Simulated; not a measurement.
# Pb4S4, PBE: a self-consistent calculation at fixed positions

Program: an electronic-structure code (development build), plane waves with its own PAW datasets. The cell is disordered. It was generated, and needn't be a real material.

## Input

Lengths are in Å, energies in eV and positions fractional. Keys for the starting density, mixing and convergence are left out.

```yaml
crystal:
  lattice:
    - [6.832665, 0.54255, 0.237069]
    - [0.118188, 7.127943, -0.19001]
    - [-0.913829, 0.27989, 4.583464]
  atoms:
    - { symbol: Pb, position: [0.994957, 3.3e-05, 0.745609] }
    - { symbol: Pb, position: [0.486811, 0.605712, 0.915216] }
    - { symbol: Pb, position: [0.042806, 0.426634, 0.977113] }
    - { symbol: Pb, position: [0.532642, 0.935725, 0.414031] }
    - { symbol: S, position: [0.290941, 0.287628, 0.539449] }
    - { symbol: S, position: [0.811862, 0.585819, 0.425025] }
    - { symbol: S, position: [0.625623, 0.187816, 0.933262] }
    - { symbol: S, position: [0.177378, 0.711371, 0.392792] }
kpoints:
  mp_grid: { grid: [3, 3, 4], shift: [0.5, 0.0, 0.5] }
magnetization:
  spin_polarized: false
scf:
  occupations: { method: fermi_dirac }
  lower_state_search: "off"
hamiltonian:
  pseudopotentials: { kind: paw }
  xc: pbe
basis:
  ecutwfc: 420
```

## Result

- Free energy: -51233.6770 eV per cell, -6404.2096 eV per atom (its zero depends on the PAW datasets)
- Energy extrapolated to zero smearing: -51233.6112 eV per cell
- Valence electrons: 80
- k-points at the start of the run: 18
- Spin: not polarised

Electrons near each atom are the smooth valence density's integral over a sphere (radii in Å: Pb 1.40, S 1.32). The spheres may overlap, only waves up to 11 Å⁻¹ are summed, and the values aren't ionic charges.

| Atom | Electrons |
|---|---|
| Pb 1 | 11.80 |
| Pb 2 | 11.84 |
| Pb 3 | 11.86 |
| Pb 4 | 11.88 |
| S 5 | 5.12 |
| S 6 | 5.14 |
| S 7 | 5.08 |
| S 8 | 5.13 |

Long-wave Fourier components of the smooth valence density, as its integral over the cell times exp(-iG·r), in electrons:

| h k l | d, Å | Re | Im |
|---|---|---|---|
| 0 1 0 | 7.092 | -2.13 | 4.67 |
| 1 0 0 | 6.740 | -0.91 | -2.50 |
| 1 1 0 | 5.151 | -3.82 | -3.28 |
| 1 -1 0 | 4.657 | -1.56 | 13.3 |
| 0 0 1 | 4.620 | 2.38 | 9.75 |
| 1 0 -1 | 4.130 | 3.84 | -6.99 |
| 0 1 1 | 3.955 | -11.5 | -4.22 |
| 0 1 -1 | 3.792 | -21.0 | -8.59 |
| 1 1 -1 | 3.602 | 9.17 | -17.8 |
| 1 0 1 | 3.555 | 5.02 | 7.69 |
| 0 2 0 | 3.546 | 15.1 | -0.55 |
| 1 -1 -1 | 3.538 | 3.92 | -6.92 |
| 2 0 0 | 3.370 | 24.1 | -7.60 |
| 1 1 1 | 3.297 | 8.94 | 11.3 |

This state isn't known to be the ground state.
